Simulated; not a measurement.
# Os2BrP, r2SCAN: a self-consistent calculation at fixed positions

Program: an electronic-structure code (development build), plane waves with its own PAW datasets. The cell is a known structure type with other elements put in, at an estimated volume. It was generated, and needn't be a real material.

## Input

Lengths are in Å, energies in eV and positions fractional. Keys for the starting density, mixing and convergence are left out.

```yaml
crystal:
  lattice:
    - [1.925816, 3.33561, 0.0]
    - [-1.925816, 3.33561, 0.0]
    - [0.0, -2.22374, 6.412066]
  atoms:
    - { symbol: Os, position: [0.23728, 0.23728, 0.71184] }
    - { symbol: Os, position: [0.76272, 0.76272, 0.28816] }
    - { symbol: Br, position: [0.0, 0.0, 0.0] }
    - { symbol: P, position: [0.5, 0.5, 0.5] }
kpoints:
  mp_grid: { grid: [6, 6, 3], shift: [0.5, 0.5, 0.0] }
magnetization:
  spin_polarized: false
scf:
  occupations: { method: fermi_dirac }
  lower_state_search: "off"
hamiltonian:
  pseudopotentials: { kind: paw }
  xc: r2scan
basis:
  ecutwfc: 500
```

## Result

- Free energy: -26341.6152 eV per cell, -6585.4038 eV per atom (its zero depends on the PAW datasets)
- Energy extrapolated to zero smearing: -26341.4974 eV per cell
- Valence electrons: 44
- k-points at the start of the run: 33
- Spin: not polarised

Electrons near each atom are the smooth valence density's integral over a sphere (radii in Å: Os 1.40, Br 1.40, P 1.39). The spheres may overlap, only waves up to 11 Å⁻¹ are summed, and the values aren't ionic charges.

| Atom | Electrons |
|---|---|
| Os 1 | 14.48 |
| Os 2 | 14.48 |
| Br 3 | 6.08 |
| P 4 | 4.59 |

Long-wave Fourier components of the smooth valence density, as its integral over the cell times exp(-iG·r), in electrons:

| h k l | d, Å | Re | Im |
|---|---|---|---|
| 0 0 1 | 6.412 | -4.98 | 0.00 |
| 0 1 0 | 3.287 | 2.75 | 0.00 |
| 1 0 0 | 3.287 | 2.75 | 0.00 |
| 1 1 -1 | 3.287 | 2.76 | 0.00 |
| 0 0 2 | 3.206 | -12.0 | 0.00 |
| 0 1 -1 | 3.151 | -13.9 | 0.00 |
| 1 0 -1 | 3.151 | -13.9 | 0.00 |
| 1 1 0 | 3.151 | -13.9 | 0.00 |
| 0 1 1 | 2.741 | 19.2 | 0.00 |
| 1 0 1 | 2.741 | 19.2 | 0.00 |
| 1 1 -2 | 2.741 | 19.2 | 0.00 |
| 1 1 1 | 2.520 | 6.77 | 0.00 |
| 0 1 -2 | 2.520 | 6.78 | 0.00 |
| 1 0 -2 | 2.520 | 6.78 | 0.00 |

This state isn't known to be the ground state.
